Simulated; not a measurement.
# Bi2F9PbNb2, a composed functional: a self-consistent calculation at fixed positions

Program: an electronic-structure code (development build), plane waves with its own PAW datasets. The cell is a known structure type with other elements put in, at an estimated volume. It was generated, and needn't be a real material.

## Input

Lengths are in Å, energies in eV and positions fractional. Keys for the starting density, mixing and convergence are left out.

```yaml
crystal:
  lattice:
    - [-2.885072, 2.89085, 0.0]
    - [2.885072, 0.0, 13.411487]
    - [2.885072, 2.89085, 0.0]
  atoms:
    - { symbol: Bi, position: [0.202, 0.404, 0.798] }
    - { symbol: Bi, position: [0.798, 0.596, 0.202] }
    - { symbol: F, position: [0.25, 0.5, 0.25] }
    - { symbol: F, position: [0.5, 0.0, 0.5] }
    - { symbol: Pb, position: [0.0, 0.0, 0.0] }
    - { symbol: F, position: [0.088, 0.176, 0.412] }
    - { symbol: F, position: [0.412, 0.824, 0.088] }
    - { symbol: Nb, position: [0.412, 0.824, 0.588] }
    - { symbol: Nb, position: [0.588, 0.176, 0.412] }
    - { symbol: F, position: [0.324, 0.648, 0.676] }
    - { symbol: F, position: [0.676, 0.352, 0.324] }
    - { symbol: F, position: [0.912, 0.824, 0.588] }
    - { symbol: F, position: [0.588, 0.176, 0.912] }
    - { symbol: F, position: [0.75, 0.5, 0.75] }
kpoints:
  mp_grid: { grid: [5, 2, 5], shift: [0.0, 0.5, 0.0] }
magnetization:
  spin_polarized: false
scf:
  occupations: { method: cold, width: 0.0256 }
  lower_state_search: "off"
hamiltonian:
  pseudopotentials: { kind: paw }
  xc: { exchange: { b88: 0.42, rpw86: 0.58 }, correlation: pbe }
total_charge: -1
basis:
  ecutwfc: 420
```

## Result

- Free energy: -53370.7500 eV per cell, -3812.1964 eV per atom (its zero depends on the PAW datasets)
- Energy extrapolated to zero smearing: -53370.7491 eV per cell
- Valence electrons: 134
- k-points at the start of the run: 15
- Spin: not polarised

Electrons near each atom are the smooth valence density's integral over a sphere (radii in Å: Bi 1.40, F 0.96, Pb 1.40, Nb 1.40). The spheres may overlap, only waves up to 11 Å⁻¹ are summed, and the values aren't ionic charges.

| Atom | Electrons |
|---|---|
| Bi 1 | 12.64 |
| Bi 2 | 12.64 |
| F 3 | 6.72 |
| F 4 | 6.67 |
| Pb 5 | 11.94 |
| F 6 | 6.77 |
| F 7 | 6.77 |
| Nb 8 | 11.50 |
| Nb 9 | 11.50 |
| F 10 | 6.65 |
| F 11 | 6.65 |
| F 12 | 6.77 |
| F 13 | 6.77 |
| F 14 | 6.72 |

Long-wave Fourier components of the smooth valence density, as its integral over the cell times exp(-iG·r), in electrons:

| h k l | d, Å | Re | Im |
|---|---|---|---|
| 0 1 0 | 13.412 | -1.87 | 0.00 |
| 0 2 0 | 6.706 | 8.19 | 0.00 |
| 0 3 0 | 4.471 | -21.8 | 0.00 |
| 0 0 1 | 4.038 | -10.9 | 0.00 |
| 0 1 1 | 4.038 | -10.9 | 0.00 |
| 1 0 0 | 4.038 | -10.9 | 0.00 |
| 1 -1 0 | 4.038 | -10.9 | 0.00 |
| 0 1 -1 | 3.715 | 1.35 | 0.00 |
| 0 2 1 | 3.715 | 1.35 | 0.00 |
| 1 1 0 | 3.715 | 1.35 | 0.00 |
| 1 -2 0 | 3.715 | 1.35 | 0.00 |
| 0 4 0 | 3.353 | -8.02 | 0.00 |
| 0 2 -1 | 3.250 | 24.6 | 0.00 |
| 1 2 0 | 3.250 | 24.6 | 0.00 |

This state isn't known to be the ground state.
